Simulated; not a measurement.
# As6V8, PBE: a self-consistent calculation at fixed positions

Program: an electronic-structure code (development build), plane waves with its own PAW datasets. The cell is strained, with displaced atoms. It was generated, and needn't be a real material.

## Input

Lengths are in Å, energies in eV and positions fractional. Keys for the starting density, mixing and convergence are left out.

```yaml
crystal:
  lattice:
    - [-0.098595, 3.690178, -0.067235]
    - [7.167079, -2.044515, -0.057587]
    - [1.868592, 0.130855, -8.979252]
  atoms:
    - { symbol: As, position: [0.07407, 0.132937, 0.712611] }
    - { symbol: As, position: [0.90815, 0.82588, 0.262071] }
    - { symbol: V, position: [0.999652, 0.980159, 0.033971] }
    - { symbol: As, position: [0.815159, 0.607761, 0.646427] }
    - { symbol: As, position: [0.226781, 0.369534, 0.34306] }
    - { symbol: V, position: [0.989987, 0.968543, 0.503788] }
    - { symbol: V, position: [0.316694, 0.84881, 0.742798] }
    - { symbol: V, position: [0.55162, 0.140405, 0.296067] }
    - { symbol: V, position: [0.258778, 0.466544, 0.806816] }
    - { symbol: V, position: [0.842593, 0.574861, 0.181345] }
    - { symbol: As, position: [0.376307, 0.730693, 0.962229] }
    - { symbol: As, position: [0.620132, 0.270326, 0.006144] }
    - { symbol: V, position: [0.617417, 0.320945, 0.547547] }
    - { symbol: V, position: [0.366591, 0.704809, 0.429113] }
kpoints:
  mp_grid: { grid: [5, 3, 2], shift: [0.0, 0.5, 0.0] }
magnetization:
  spin_polarized: false
scf:
  occupations: { method: fermi_dirac, width: 0.0114 }
  lower_state_search: "off"
hamiltonian:
  pseudopotentials: { kind: paw }
  xc: pbe
basis:
  ecutwfc: 420
```

## Result

- Free energy: -52435.9171 eV per cell, -3745.4226 eV per atom (its zero depends on the PAW datasets)
- Energy extrapolated to zero smearing: -52435.9132 eV per cell
- Valence electrons: 194
- k-points at the start of the run: 16
- Spin: not polarised

Electrons near each atom are the smooth valence density's integral over a sphere (radii in Å: As 1.40, V 1.40). The spheres may overlap, only waves up to 11 Å⁻¹ are summed, and the values aren't ionic charges.

| Atom | Electrons |
|---|---|
| As 1 | 14.34 |
| As 2 | 14.98 |
| V 3 | 12.25 |
| As 4 | 14.55 |
| As 5 | 14.39 |
| V 6 | 12.27 |
| V 7 | 12.56 |
| V 8 | 12.12 |
| V 9 | 12.20 |
| V 10 | 12.41 |
| As 11 | 14.51 |
| As 12 | 14.04 |
| V 13 | 12.28 |
| V 14 | 12.26 |

Long-wave Fourier components of the smooth valence density, as its integral over the cell times exp(-iG·r), in electrons:

| h k l | d, Å | Re | Im |
|---|---|---|---|
| 0 0 1 | 8.950 | -10.5 | -1.24 |
| 0 1 0 | 6.940 | -0.73 | 8.44 |
| 0 1 1 | 6.173 | 2.66 | 1.77 |
| 0 1 -1 | 4.984 | 2.04 | 5.74 |
| 0 0 2 | 4.475 | -6.69 | 1.52 |
| 0 1 2 | 4.200 | 7.20 | -6.75 |
| 1 -1 0 | 3.616 | 12.0 | -14.5 |
| 1 0 0 | 3.507 | 6.61 | -7.09 |
| 0 2 1 | 3.502 | 3.77 | 6.58 |
| 0 2 0 | 3.470 | -14.4 | 2.46 |
| 0 1 -2 | 3.436 | 4.45 | -0.93 |
| 1 -1 -1 | 3.374 | -2.11 | 6.08 |
| 1 0 1 | 3.373 | 12.0 | -0.78 |
| 1 -1 1 | 3.332 | -21.1 | -0.10 |

This state isn't known to be the ground state.
